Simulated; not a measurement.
# RhMnIn, a composed functional: a self-consistent calculation at fixed positions

Program: an electronic-structure code (development build), plane waves with its own PAW datasets. The cell is a known structure type with other elements put in, then strained and with its atoms displaced. It was generated, and needn't be a real material.

## Input

Lengths are in Å, energies in eV and positions fractional. Keys for the starting density, mixing and convergence are left out.

```yaml
crystal:
  lattice:
    - [0.02343, 2.880352, 2.938632]
    - [2.958235, -0.000574, 2.962636]
    - [2.950859, 2.896979, 0.006803]
  atoms:
    - { symbol: Rh, position: [0.266508, 0.261449, 0.238214] }
    - { symbol: Mn, position: [0.973438, 0.989318, 0.010833] }
    - { symbol: In, position: [0.511565, 0.502237, 0.458409] }
kpoints:
  mp_grid: { grid: [5, 5, 5], shift: [0.0, 0.5, 0.5] }
magnetization:
  spin_polarized: false
scf:
  occupations: { method: methfessel_paxton, width: 0.0133 }
  lower_state_search: "off"
hamiltonian:
  pseudopotentials: { kind: paw }
  xc: { exchange: r2scan, correlation: pbe }
basis:
  ecutwfc: 500
```

## Result

- Free energy: -15927.6838 eV per cell, -5309.2279 eV per atom (its zero depends on the PAW datasets)
- Energy extrapolated to zero smearing: -15927.6838 eV per cell
- Valence electrons: 45
- k-points at the start of the run: 63
- Spin: not polarised

Electrons near each atom are the smooth valence density's integral over a sphere (radii in Å: Rh 1.40, Mn 1.40, In 1.40). The spheres may overlap, only waves up to 11 Å⁻¹ are summed, and the values aren't ionic charges.

| Atom | Electrons |
|---|---|
| Rh 1 | 16.73 |
| Mn 2 | 14.57 |
| In 3 | 11.88 |

Long-wave Fourier components of the smooth valence density, as its integral over the cell times exp(-iG·r), in electrons:

| h k l | d, Å | Re | Im |
|---|---|---|---|
| 0 1 0 | 3.391 | 1.90 | -10.9 |
| 1 1 1 | 3.390 | 3.98 | 12.1 |
| 0 0 1 | 3.380 | 3.90 | -14.6 |
| 1 0 0 | 3.354 | 1.43 | -9.15 |
| 1 1 0 | 2.947 | 6.98 | 3.61 |
| 0 1 1 | 2.943 | 6.89 | 1.78 |
| 1 0 1 | 2.889 | 6.86 | 2.68 |
| 1 2 1 | 2.093 | 19.6 | 1.39 |
| 1 0 -1 | 2.071 | 19.2 | -1.07 |
| 0 1 -1 | 2.069 | 19.4 | -1.33 |
| 1 1 2 | 2.067 | 19.2 | 2.67 |
| 2 1 1 | 2.057 | 18.9 | 1.61 |
| 1 -1 0 | 2.056 | 19.5 | 0.26 |
| 1 2 0 | 1.781 | 3.70 | 7.57 |

This state isn't known to be the ground state.
